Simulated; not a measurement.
# Ca4Si6Ag2, PBEsol: a self-consistent calculation at fixed positions

Program: an electronic-structure code (development build), plane waves with its own PAW datasets. The cell is disordered. It was generated, and needn't be a real material.

## Input

Lengths are in Å, energies in eV and positions fractional. Keys for the starting density, mixing and convergence are left out.

```yaml
crystal:
  lattice:
    - [6.252558, -1.082379, 0.314048]
    - [-0.369527, 7.484246, -0.528583]
    - [0.619712, 0.538296, 5.605565]
  atoms:
    - { symbol: Ca, position: [0.020321, 0.942574, 0.734912] }
    - { symbol: Ca, position: [0.535122, 0.309281, 0.475523] }
    - { symbol: Ca, position: [0.599953, 0.087015, 0.993485] }
    - { symbol: Ca, position: [0.237714, 0.331543, 0.984816] }
    - { symbol: Si, position: [0.942008, 0.613547, 0.02539] }
    - { symbol: Si, position: [0.055675, 0.922584, 0.229231] }
    - { symbol: Si, position: [0.899891, 0.38255, 0.728143] }
    - { symbol: Si, position: [0.927973, 0.184693, 0.392078] }
    - { symbol: Si, position: [0.889229, 0.635697, 0.459073] }
    - { symbol: Si, position: [0.21036, 0.507111, 0.424578] }
    - { symbol: Ag, position: [0.409515, 0.76125, 0.712125] }
    - { symbol: Ag, position: [0.58734, 0.715523, 0.226395] }
kpoints:
  mp_grid: { grid: [3, 3, 3], shift: [0.0, 0.0, 0.0] }
magnetization:
  spin_polarized: false
scf:
  occupations: { method: fermi_dirac, width: 0.012 }
  lower_state_search: "off"
hamiltonian:
  pseudopotentials: { kind: paw }
  xc: pbesol
basis:
  ecutwfc: 420
```

## Result

- Free energy: -25946.6963 eV per cell, -2162.2247 eV per atom (its zero depends on the PAW datasets)
- Energy extrapolated to zero smearing: -25946.6946 eV per cell
- Valence electrons: 102
- k-points at the start of the run: 14
- Spin: not polarised

Electrons near each atom are the smooth valence density's integral over a sphere (radii in Å: Ca 1.40, Si 1.40, Ag 1.40). The spheres may overlap, only waves up to 11 Å⁻¹ are summed, and the values aren't ionic charges.

| Atom | Electrons |
|---|---|
| Ca 1 | 8.64 |
| Ca 2 | 8.60 |
| Ca 3 | 8.51 |
| Ca 4 | 8.59 |
| Si 5 | 3.25 |
| Si 6 | 3.29 |
| Si 7 | 3.56 |
| Si 8 | 3.34 |
| Si 9 | 3.53 |
| Si 10 | 3.39 |
| Ag 11 | 17.97 |
| Ag 12 | 18.08 |

Long-wave Fourier components of the smooth valence density, as its integral over the cell times exp(-iG·r), in electrons:

| h k l | d, Å | Re | Im |
|---|---|---|---|
| 0 1 0 | 7.315 | -0.36 | 18.6 |
| 1 0 0 | 6.127 | -21.2 | -0.83 |
| 0 0 1 | 5.601 | 1.22 | 3.50 |
| 1 -1 0 | 5.329 | 5.38 | 17.2 |
| 0 1 1 | 4.565 | 4.55 | 5.70 |
| 1 0 1 | 4.478 | 16.4 | 4.78 |
| 0 1 -1 | 4.339 | 6.32 | -12.2 |
| 1 1 0 | 4.247 | 2.99 | -11.1 |
| 1 -1 1 | 4.049 | 1.62 | -8.67 |
| 1 0 -1 | 3.859 | -14.4 | -6.60 |
| 1 -1 -1 | 3.697 | 0.45 | 21.6 |
| 0 2 0 | 3.658 | -25.7 | 3.05 |
| 1 1 1 | 3.625 | -15.4 | 18.3 |
| 1 -2 0 | 3.510 | 15.5 | -5.23 |

This state isn't known to be the ground state.
